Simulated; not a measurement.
# Sr4Mg4F16, PBE: a self-consistent calculation at fixed positions

Program: an electronic-structure code (development build), plane waves with its own PAW datasets. The cell is disordered. It was generated, and needn't be a real material.

## Input

Lengths are in Å, energies in eV and positions fractional. Keys for the starting density, mixing and convergence are left out.

```yaml
crystal:
  lattice:
    - [7.337485, -0.848388, -0.493131]
    - [0.469716, 5.763778, -1.121587]
    - [1.760205, -0.017581, 7.7406]
  atoms:
    - { symbol: Sr, position: [0.780086, 0.468201, 0.082287] }
    - { symbol: Sr, position: [0.184279, 0.658962, 0.579544] }
    - { symbol: Sr, position: [0.191816, 0.974823, 0.24393] }
    - { symbol: Sr, position: [0.80187, 0.910911, 0.848504] }
    - { symbol: Mg, position: [0.81733, 0.440574, 0.462489] }
    - { symbol: Mg, position: [0.344141, 0.456524, 0.150939] }
    - { symbol: Mg, position: [0.45978, 0.498427, 0.801707] }
    - { symbol: Mg, position: [0.564774, 0.917466, 0.552559] }
    - { symbol: F, position: [0.526715, 0.849276, 0.271891] }
    - { symbol: F, position: [0.059046, 0.238243, 0.535065] }
    - { symbol: F, position: [0.510788, 0.180784, 0.914204] }
    - { symbol: F, position: [0.567506, 0.181489, 0.257679] }
    - { symbol: F, position: [0.159297, 0.988804, 0.852237] }
    - { symbol: F, position: [0.378819, 0.939513, 0.881265] }
    - { symbol: F, position: [0.527706, 0.588532, 0.351642] }
    - { symbol: F, position: [0.04645, 0.365911, 0.781075] }
    - { symbol: F, position: [0.032598, 0.150783, 0.027101] }
    - { symbol: F, position: [0.408191, 0.346907, 0.396813] }
    - { symbol: F, position: [0.76693, 0.466685, 0.752827] }
    - { symbol: F, position: [0.10571, 0.721645, 0.923242] }
    - { symbol: F, position: [0.852074, 0.902109, 0.194506] }
    - { symbol: F, position: [0.848389, 0.205938, 0.64565] }
    - { symbol: F, position: [0.524418, 0.979684, 0.089581] }
    - { symbol: F, position: [0.217056, 0.279063, 0.890457] }
kpoints:
  mp_grid: { grid: [3, 3, 3], shift: [0.5, 0.0, 0.5] }
magnetization:
  spin_polarized: false
scf:
  occupations: { method: methfessel_paxton, width: 0.0238 }
  lower_state_search: "off"
hamiltonian:
  pseudopotentials: { kind: paw }
  xc: pbe
basis:
  ecutwfc: 420
```

## Result

- Free energy: -34784.0979 eV per cell, -1449.3374 eV per atom (its zero depends on the PAW datasets)
- Energy extrapolated to zero smearing: -34784.0980 eV per cell
- Valence electrons: 192
- k-points at the start of the run: 14
- Spin: not polarised

Electrons near each atom are the smooth valence density's integral over a sphere (radii in Å: Sr 1.40, Mg 1.40, F 0.96). The spheres may overlap, only waves up to 11 Å⁻¹ are summed, and the values aren't ionic charges.

| Atom | Electrons |
|---|---|
| Sr 1 | 8.00 |
| Sr 2 | 8.05 |
| Sr 3 | 8.00 |
| Sr 4 | 8.04 |
| Mg 5 | 8.78 |
| Mg 6 | 8.81 |
| Mg 7 | 8.80 |
| Mg 8 | 8.71 |
| F 9 | 6.69 |
| F 10 | 6.71 |
| F 11 | 6.71 |
| F 12 | 6.71 |
| F 13 | 6.69 |
| F 14 | 6.66 |
| F 15 | 6.74 |
| F 16 | 6.65 |
| F 17 | 6.73 |
| F 18 | 6.74 |
| F 19 | 6.74 |
| F 20 | 6.65 |
| F 21 | 6.66 |
| F 22 | 6.75 |
| F 23 | 6.68 |
| F 24 | 6.65 |

Long-wave Fourier components of the smooth valence density, as its integral over the cell times exp(-iG·r), in electrons:

| h k l | d, Å | Re | Im |
|---|---|---|---|
| 0 0 1 | 7.729 | 16.8 | 7.42 |
| 1 0 0 | 7.313 | -12.7 | -3.51 |
| 0 1 0 | 5.805 | 2.27 | -16.6 |
| 1 0 1 | 5.774 | 5.55 | 10.7 |
| 0 1 -1 | 5.071 | 9.95 | 5.29 |
| 1 0 -1 | 4.946 | -2.10 | -34.8 |
| 1 1 0 | 4.560 | -0.98 | -11.9 |
| 1 -1 0 | 4.533 | -0.80 | 5.67 |
| 1 -1 1 | 4.367 | 6.66 | -23.5 |
| 0 1 1 | 4.305 | 23.8 | -6.92 |
| 1 1 -1 | 3.993 | -12.0 | 9.94 |
| 1 1 1 | 3.866 | 5.92 | 11.1 |
| 0 0 2 | 3.865 | -7.10 | 15.8 |
| 1 0 2 | 3.657 | 27.8 | -15.4 |

This state isn't known to be the ground state.
